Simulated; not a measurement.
# Be4, a composed functional: a self-consistent calculation at fixed positions

Program: an electronic-structure code (development build), plane waves with its own PAW datasets. The cell is a known structure type with other elements put in, at an estimated volume, with no exact symmetry. It was generated, and needn't be a real material.

## Input

Lengths are in Å, energies in eV and positions fractional. Keys for the starting density, mixing and convergence are left out.

```yaml
crystal:
  lattice:
    - [3.39488462, 1.96526678, -0.00342367]
    - [-1.13355291, 1.96859958, 0.02541853]
    - [1.10806774, 1.99988106, 3.59887502]
  atoms:
    - { symbol: Be, position: [0.070867, 0.37591, 0.242258] }
    - { symbol: Be, position: [0.536203, 0.925742, 0.238938] }
    - { symbol: Be, position: [0.477444, 0.094512, 0.723004] }
    - { symbol: Be, position: [0.967086, 0.622727, 0.713993] }
kpoints:
  mp_grid: { grid: [5, 8, 5], shift: [0.5, 0.0, 0.0] }
magnetization:
  spin_polarized: false
scf:
  occupations: { method: fermi_dirac, width: 0.0101 }
  lower_state_search: "off"
hamiltonian:
  pseudopotentials: { kind: paw }
  xc: { exchange: pbe, correlation: none }
basis:
  ecutwfc: 420
```

## Result

- Free energy: -356.0342 eV per cell, -89.0085 eV per atom (its zero depends on the PAW datasets)
- Energy extrapolated to zero smearing: -356.0341 eV per cell
- Valence electrons: 8
- k-points at the start of the run: 101
- Spin: not polarised

Electrons near each atom are the smooth valence density's integral over a sphere (radii in Å: Be 1.31). The spheres may overlap, only waves up to 11 Å⁻¹ are summed, and the values aren't ionic charges.

| Atom | Electrons |
|---|---|
| Be 1 | 2.42 |
| Be 2 | 2.39 |
| Be 3 | 2.37 |
| Be 4 | 2.40 |

Long-wave Fourier components of the smooth valence density, as its integral over the cell times exp(-iG·r), in electrons:

| h k l | d, Å | Re | Im |
|---|---|---|---|
| 0 0 1 | 3.587 | -0.29 | -0.04 |
| 1 0 0 | 3.444 | -0.07 | -0.14 |
| 1 0 1 | 3.439 | -0.33 | 0.02 |
| 0 1 1 | 2.179 | -0.07 | -0.03 |
| 0 1 0 | 2.151 | 0.07 | -0.02 |
| 1 0 -1 | 2.043 | 0.04 | -0.01 |
| 1 0 2 | 2.040 | 0.04 | 0.02 |
| 1 1 1 | 1.968 | -0.14 | 0.00 |
| 1 -1 0 | 1.964 | -0.22 | 0.00 |
| 2 0 1 | 1.961 | -0.20 | 0.01 |
| 0 0 2 | 1.794 | 0.12 | 0.03 |
| 1 1 2 | 1.739 | -0.17 | -0.02 |
| 1 -1 -1 | 1.737 | 0.17 | -0.03 |
| 2 0 0 | 1.722 | -0.17 | 0.03 |

This state isn't known to be the ground state.
